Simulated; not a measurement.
# B2YCo3, a composed functional: a self-consistent calculation at fixed positions

Program: an electronic-structure code (development build), plane waves with its own PAW datasets. The cell matches entry 1510629 of the Crystallography Open Database, at 1.025 times its volume per atom.

## Input

Lengths are in Å, energies in eV and positions fractional. Keys for the starting density, mixing and convergence are left out.

```yaml
crystal:
  lattice:
    - [5.07460724, 0.0, 0.0]
    - [-2.53730362, 4.39474296, 0.0]
    - [0.0, 0.0, 3.0631148]
  atoms:
    - { symbol: B, position: [0.3333, 0.6667, 0.0] }
    - { symbol: B, position: [0.6666, 0.3333, 0.0] }
    - { symbol: "Y", position: [0.0, 0.0, 0.0] }
    - { symbol: Co, position: [0.5, 0.0, 0.5] }
    - { symbol: Co, position: [0.5, 0.5, 0.5] }
    - { symbol: Co, position: [0.0, 0.5, 0.5] }
kpoints:
  mp_grid: { grid: [4, 4, 6], shift: [0.0, 0.0, 0.0] }
magnetization:
  spin_polarized: false
scf:
  occupations: { method: fermi_dirac, width: 0.1227 }
  lower_state_search: "off"
hamiltonian:
  pseudopotentials: { kind: paw }
  xc:
    exchange: { pbe: { weight: 1.0, kappa: 0.559, mu: 0.1256 } }
    correlation: pbesol
basis:
  ecutwfc: 420
```

## Result

- Free energy: -19379.8195 eV per cell, -3229.9699 eV per atom (its zero depends on the PAW datasets)
- Energy extrapolated to zero smearing: -19379.7285 eV per cell
- Valence electrons: 68
- k-points at the start of the run: 28
- Spin: not polarised

Electrons near each atom are the smooth valence density's integral over a sphere (radii in Å: B 1.15, Y 1.40, Co 1.39). The spheres may overlap, only waves up to 11 Å⁻¹ are summed, and the values aren't ionic charges.

| Atom | Electrons |
|---|---|
| B 1 | 2.86 |
| B 2 | 2.86 |
| Y 3 | 8.98 |
| Co 4 | 17.23 |
| Co 5 | 17.23 |
| Co 6 | 17.23 |

Long-wave Fourier components of the smooth valence density, as its integral over the cell times exp(-iG·r), in electrons:

| h k l | d, Å | Re | Im |
|---|---|---|---|
| 0 1 0 | 4.395 | -9.22 | 0.00 |
| 1 0 0 | 4.395 | -9.22 | 0.00 |
| 1 -1 0 | 4.395 | -9.22 | 0.00 |
| 0 0 1 | 3.063 | -30.0 | 0.00 |
| 1 1 0 | 2.537 | -5.37 | 0.00 |
| 1 -2 0 | 2.537 | -5.37 | 0.00 |
| 2 -1 0 | 2.537 | -5.37 | 0.00 |
| 0 1 1 | 2.513 | 14.6 | 0.00 |
| 0 1 -1 | 2.513 | 14.6 | 0.00 |
| 1 0 1 | 2.513 | 14.6 | 0.00 |
| 1 0 -1 | 2.513 | 14.6 | 0.00 |
| 1 -1 1 | 2.513 | 14.6 | 0.00 |
| 1 -1 -1 | 2.513 | 14.6 | 0.00 |
| 0 2 0 | 2.197 | 33.5 | 0.00 |

This state isn't known to be the ground state.
